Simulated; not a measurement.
# Te4CdNb2, PBE: a self-consistent calculation at fixed positions

Program: an electronic-structure code (development build), plane waves with its own PAW datasets. The cell is a known structure type with other elements put in, at an estimated volume. It was generated, and needn't be a real material.

## Input

Lengths are in Å, energies in eV and positions fractional. Keys for the starting density, mixing and convergence are left out.

```yaml
crystal:
  lattice:
    - [0.0, 6.089262, 0.0]
    - [6.089262, 0.0, 0.0]
    - [3.044631, 3.044631, -6.184486]
  atoms:
    - { symbol: Te, position: [0.375, 0.375, 0.75] }
    - { symbol: Te, position: [0.625, 0.125, 0.25] }
    - { symbol: Te, position: [0.875, 0.875, 0.75] }
    - { symbol: Te, position: [0.125, 0.625, 0.25] }
    - { symbol: Cd, position: [0.0, 0.0, 0.0] }
    - { symbol: Nb, position: [0.75, 0.25, 0.5] }
    - { symbol: Nb, position: [0.5, 0.5, 0.0] }
kpoints:
  mp_grid: { grid: [4, 4, 3], shift: [0.0, 0.0, 0.0] }
magnetization:
  spin_polarized: false
scf:
  occupations: { method: gaussian, width: 0.0444 }
  lower_state_search: "off"
hamiltonian:
  pseudopotentials: { kind: paw }
  xc: pbe
basis:
  ecutwfc: 420
```

## Result

- Free energy: -45277.3785 eV per cell, -6468.1969 eV per atom (its zero depends on the PAW datasets)
- Energy extrapolated to zero smearing: -45277.3745 eV per cell
- Valence electrons: 110
- k-points at the start of the run: 26
- Spin: not polarised

Electrons near each atom are the smooth valence density's integral over a sphere (radii in Å: Te 1.40, Cd 1.40, Nb 1.40). The spheres may overlap, only waves up to 11 Å⁻¹ are summed, and the values aren't ionic charges.

| Atom | Electrons |
|---|---|
| Te 1 | 14.29 |
| Te 2 | 14.29 |
| Te 3 | 14.29 |
| Te 4 | 14.29 |
| Cd 5 | 18.97 |
| Nb 6 | 11.38 |
| Nb 7 | 11.38 |

Long-wave Fourier components of the smooth valence density, as its integral over the cell times exp(-iG·r), in electrons:

| h k l | d, Å | Re | Im |
|---|---|---|---|
| 0 0 1 | 6.184 | 17.9 | 0.00 |
| 0 1 0 | 5.463 | 7.00 | -10.4 |
| 0 1 1 | 5.463 | 7.00 | 10.4 |
| 1 0 0 | 5.463 | 7.00 | 10.4 |
| 1 0 1 | 5.463 | 7.00 | -10.4 |
| 1 1 1 | 4.306 | 16.1 | 0.00 |
| 1 -1 0 | 4.306 | 16.1 | 0.00 |
| 1 1 0 | 3.534 | 30.6 | 42.8 |
| 1 1 2 | 3.534 | 30.6 | -42.8 |
| 1 -1 1 | 3.534 | 30.6 | 42.8 |
| 1 -1 -1 | 3.534 | 30.6 | -42.8 |
| 0 1 2 | 3.414 | 6.84 | -7.65 |
| 0 1 -1 | 3.414 | 6.84 | 7.65 |
| 1 0 2 | 3.414 | 6.84 | 7.66 |

This state isn't known to be the ground state.
